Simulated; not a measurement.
# Mo2As4Rh4Sr2B4, a composed functional: a self-consistent calculation at fixed positions

Program: an electronic-structure code (development build), plane waves with its own PAW datasets. The cell is a stack of two films. It was generated, and needn't be a real material.

## Input

Lengths are in Å, energies in eV and positions fractional. Keys for the starting density, mixing and convergence are left out.

```yaml
crystal:
  lattice:
    - [6.474693, -0.031936, 0.045595]
    - [-1.135369, -5.058801, 0.027813]
    - [0.055939, -0.057084, 8.013727]
  atoms:
    - { symbol: Mo, position: [0.411924, 0.713331, 0.129332] }
    - { symbol: Mo, position: [0.024765, 0.85349, 0.259348] }
    - { symbol: As, position: [0.694554, 0.467836, 0.258057] }
    - { symbol: As, position: [0.76916, 0.028857, 0.140006] }
    - { symbol: As, position: [0.306574, 0.134478, 0.029425] }
    - { symbol: As, position: [0.1616, 0.36313, 0.333492] }
    - { symbol: Rh, position: [0.225455, 0.056287, 0.682002] }
    - { symbol: Rh, position: [0.662349, 0.155647, 0.84945] }
    - { symbol: Rh, position: [0.216191, 0.57292, 0.708653] }
    - { symbol: Rh, position: [0.807594, 0.462728, 0.559407] }
    - { symbol: Sr, position: [0.573682, 0.872839, 0.489246] }
    - { symbol: Sr, position: [0.816842, 0.748228, 0.893131] }
    - { symbol: B, position: [0.480947, 0.374316, 0.678172] }
    - { symbol: B, position: [0.377765, 0.844106, 0.859163] }
    - { symbol: B, position: [0.960695, 0.246491, 0.714381] }
    - { symbol: B, position: [0.070324, 0.749354, 0.520893] }
kpoints:
  mp_grid: { grid: [3, 4, 3], shift: [0.0, 0.0, 0.0] }
magnetization:
  spin_polarized: false
scf:
  occupations: { method: cold, width: 0.0197 }
  lower_state_search: "off"
hamiltonian:
  pseudopotentials: { kind: paw }
  xc: { exchange: { slater: 0.3, rpw86: 0.7 }, correlation: pbesol }
basis:
  ecutwfc: 420
```

## Result

- Free energy: -62534.5823 eV per cell, -3908.4114 eV per atom (its zero depends on the PAW datasets)
- Energy extrapolated to zero smearing: -62534.5822 eV per cell
- Valence electrons: 188
- k-points at the start of the run: 19
- Spin: not polarised

Electrons near each atom are the smooth valence density's integral over a sphere (radii in Å: Mo 1.40, As 1.40, Rh 1.40, Sr 1.40, B 1.15). The spheres may overlap, only waves up to 11 Å⁻¹ are summed, and the values aren't ionic charges.

| Atom | Electrons |
|---|---|
| Mo 1 | 12.73 |
| Mo 2 | 12.88 |
| As 3 | 14.22 |
| As 4 | 14.63 |
| As 5 | 14.17 |
| As 6 | 13.93 |
| Rh 7 | 16.70 |
| Rh 8 | 16.59 |
| Rh 9 | 16.81 |
| Rh 10 | 16.62 |
| Sr 11 | 8.20 |
| Sr 12 | 8.40 |
| B 13 | 2.79 |
| B 14 | 3.13 |
| B 15 | 2.95 |
| B 16 | 3.06 |

Long-wave Fourier components of the smooth valence density, as its integral over the cell times exp(-iG·r), in electrons:

| h k l | d, Å | Re | Im |
|---|---|---|---|
| 0 0 1 | 8.012 | 2.32 | -0.88 |
| 1 0 0 | 6.324 | 0.54 | -0.42 |
| 0 1 0 | 5.064 | 3.82 | -5.29 |
| 1 0 1 | 5.005 | -5.25 | -0.56 |
| 1 0 -1 | 4.924 | -30.9 | 7.05 |
| 1 -1 0 | 4.445 | -8.67 | -7.29 |
| 0 1 1 | 4.308 | 37.6 | 2.10 |
| 0 1 -1 | 4.254 | 20.8 | -5.71 |
| 0 0 2 | 4.006 | -27.4 | -19.9 |
| 1 -1 -1 | 3.888 | -3.74 | 25.4 |
| 1 -1 1 | 3.886 | 12.8 | -13.8 |
| 1 1 0 | 3.595 | -3.04 | -2.50 |
| 1 0 2 | 3.410 | -23.6 | 12.2 |
| 1 0 -2 | 3.359 | -1.19 | 7.33 |

This state isn't known to be the ground state.
